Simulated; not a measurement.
# CuFeN2, PBE: a self-consistent calculation at fixed positions

Program: an electronic-structure code (development build), plane waves with its own PAW datasets. The cell is a known structure type with other elements put in, at an estimated volume. It was generated, and needn't be a real material.

## Input

Lengths are in Å, energies in eV and positions fractional. Keys for the starting density, mixing and convergence are left out.

```yaml
crystal:
  lattice:
    - [0.7848, -2.98828, 0.0]
    - [0.0, 1.597192, -2.644758]
    - [5.296863, 2.98828, 0.0]
  atoms:
    - { symbol: Cu, position: [0.0, 0.0, 0.0] }
    - { symbol: Fe, position: [0.5, 0.5, 0.5] }
    - { symbol: "N", position: [0.11111, 0.88889, 0.33333] }
    - { symbol: "N", position: [0.88889, 0.11111, 0.66667] }
kpoints:
  mp_grid: { grid: [7, 7, 3], shift: [0.0, 0.0, 0.0] }
magnetization:
  spin_polarized: false
scf:
  occupations: { method: fermi_dirac }
  lower_state_search: "off"
hamiltonian:
  pseudopotentials: { kind: paw }
  xc: pbe
basis:
  ecutwfc: 420
```

## Result

- Free energy: -11870.9406 eV per cell, -2967.7351 eV per atom (its zero depends on the PAW datasets)
- Energy extrapolated to zero smearing: -11870.8533 eV per cell
- Valence electrons: 45
- k-points at the start of the run: 44
- Spin: not polarised

Electrons near each atom are the smooth valence density's integral over a sphere (radii in Å: Cu 1.40, Fe 1.40, N 1.02). The spheres may overlap, only waves up to 11 Å⁻¹ are summed, and the values aren't ionic charges.

| Atom | Electrons |
|---|---|
| Cu 1 | 18.63 |
| Fe 2 | 16.19 |
| N 3 | 4.71 |
| N 4 | 4.71 |

Long-wave Fourier components of the smooth valence density, as its integral over the cell times exp(-iG·r), in electrons:

| h k l | d, Å | Re | Im |
|---|---|---|---|
| 0 0 1 | 5.814 | -1.41 | 0.00 |
| 0 0 2 | 2.907 | 22.0 | 0.00 |
| 1 0 0 | 2.645 | 7.70 | 0.00 |
| 0 1 0 | 2.645 | 7.70 | 0.00 |
| 1 -1 -1 | 2.645 | 7.70 | 0.00 |
| 1 -1 0 | 2.558 | 24.6 | 0.00 |
| 1 0 -1 | 2.558 | 24.6 | 0.00 |
| 0 1 1 | 2.558 | 24.6 | 0.00 |
| 1 0 1 | 2.281 | 17.2 | 0.00 |
| 0 1 -1 | 2.281 | 17.2 | 0.00 |
| 1 -1 -2 | 2.281 | 17.2 | 0.00 |
| 1 -1 1 | 2.123 | -1.06 | 0.00 |
| 1 0 -2 | 2.123 | -1.06 | 0.00 |
| 0 1 2 | 2.123 | -1.06 | 0.00 |

This state isn't known to be the ground state.
